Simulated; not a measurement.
# Ga2Ni4Hf2Fe2P2Nd, PBE: a self-consistent calculation at fixed positions

Program: an electronic-structure code (development build), plane waves with its own PAW datasets. The cell is a stack of two films. It was generated, and needn't be a real material.

## Input

Lengths are in Å, energies in eV and positions fractional. Keys for the starting density, mixing and convergence are left out.

```yaml
crystal:
  lattice:
    - [4.132715, -0.027624, -0.008512]
    - [2.042433, 3.515933, 0.000554]
    - [-0.03048, 0.019888, 14.796331]
  atoms:
    - { symbol: Ga, position: [0.456998, 0.891477, 0.023708] }
    - { symbol: Ga, position: [0.842926, 0.192366, 0.272223] }
    - { symbol: Ni, position: [0.831247, 0.21035, 0.096555] }
    - { symbol: Ni, position: [0.121465, 0.55582, 0.348329] }
    - { symbol: Ni, position: [0.466171, 0.884765, 0.222623] }
    - { symbol: Ni, position: [0.76764, 0.183161, 0.468487] }
    - { symbol: Hf, position: [0.166394, 0.556679, 0.152998] }
    - { symbol: Hf, position: [0.490873, 0.873476, 0.408783] }
    - { symbol: Fe, position: [0.18754, 0.637523, 0.750596] }
    - { symbol: Fe, position: [0.499813, 0.928062, 0.63473] }
    - { symbol: P, position: [0.16613, 0.635923, 0.583514] }
    - { symbol: P, position: [0.511202, 0.960804, 0.78894] }
    - { symbol: Nd, position: [0.866681, 0.318668, 0.912563] }
kpoints:
  mp_grid: { grid: [5, 5, 2], shift: [0.5, 0.5, 0.5] }
magnetization:
  spin_polarized: false
scf:
  occupations: { method: cold, width: 0.0203 }
  lower_state_search: "off"
hamiltonian:
  pseudopotentials: { kind: paw }
  xc: pbe
total_charge: 2
basis:
  ecutwfc: 420
```

## Result

- Free energy: -80200.3873 eV per cell, -6169.2606 eV per atom (its zero depends on the PAW datasets)
- Energy extrapolated to zero smearing: -80200.3869 eV per cell
- Valence electrons: 204
- k-points at the start of the run: 25
- Spin: not polarised

Electrons near each atom are the smooth valence density's integral over a sphere (radii in Å: Ga 1.40, Ni 1.38, Hf 1.40, Fe 1.40, P 1.39, Nd 1.40). The spheres may overlap, only waves up to 11 Å⁻¹ are summed, and the values aren't ionic charges.

| Atom | Electrons |
|---|---|
| Ga 1 | 12.18 |
| Ga 2 | 12.31 |
| Ni 3 | 17.95 |
| Ni 4 | 17.77 |
| Ni 5 | 17.88 |
| Ni 6 | 17.61 |
| Hf 7 | 24.12 |
| Hf 8 | 24.15 |
| Fe 9 | 15.45 |
| Fe 10 | 15.45 |
| P 11 | 4.29 |
| P 12 | 4.57 |
| Nd 13 | 11.51 |

Long-wave Fourier components of the smooth valence density, as its integral over the cell times exp(-iG·r), in electrons:

| h k l | d, Å | Re | Im |
|---|---|---|---|
| 0 0 1 | 14.796 | -7.91 | -53.2 |
| 0 0 2 | 7.398 | -11.5 | -5.66 |
| 0 0 3 | 4.932 | -4.81 | -32.1 |
| 0 0 4 | 3.699 | -16.2 | 22.6 |
| 1 0 0 | 3.587 | -12.2 | -5.53 |
| 1 1 0 | 3.546 | -2.94 | -3.64 |
| 0 1 0 | 3.530 | 14.0 | 14.6 |
| 1 0 -1 | 3.490 | 16.3 | -0.11 |
| 1 0 1 | 3.482 | 19.7 | -7.98 |
| 1 1 -1 | 3.450 | 12.4 | -7.15 |
| 1 1 1 | 3.446 | 8.89 | -5.55 |
| 0 1 1 | 3.435 | -19.1 | -10.7 |
| 0 1 -1 | 3.431 | -11.9 | -10.7 |
| 1 0 -2 | 3.234 | -0.86 | 29.1 |

This state isn't known to be the ground state.
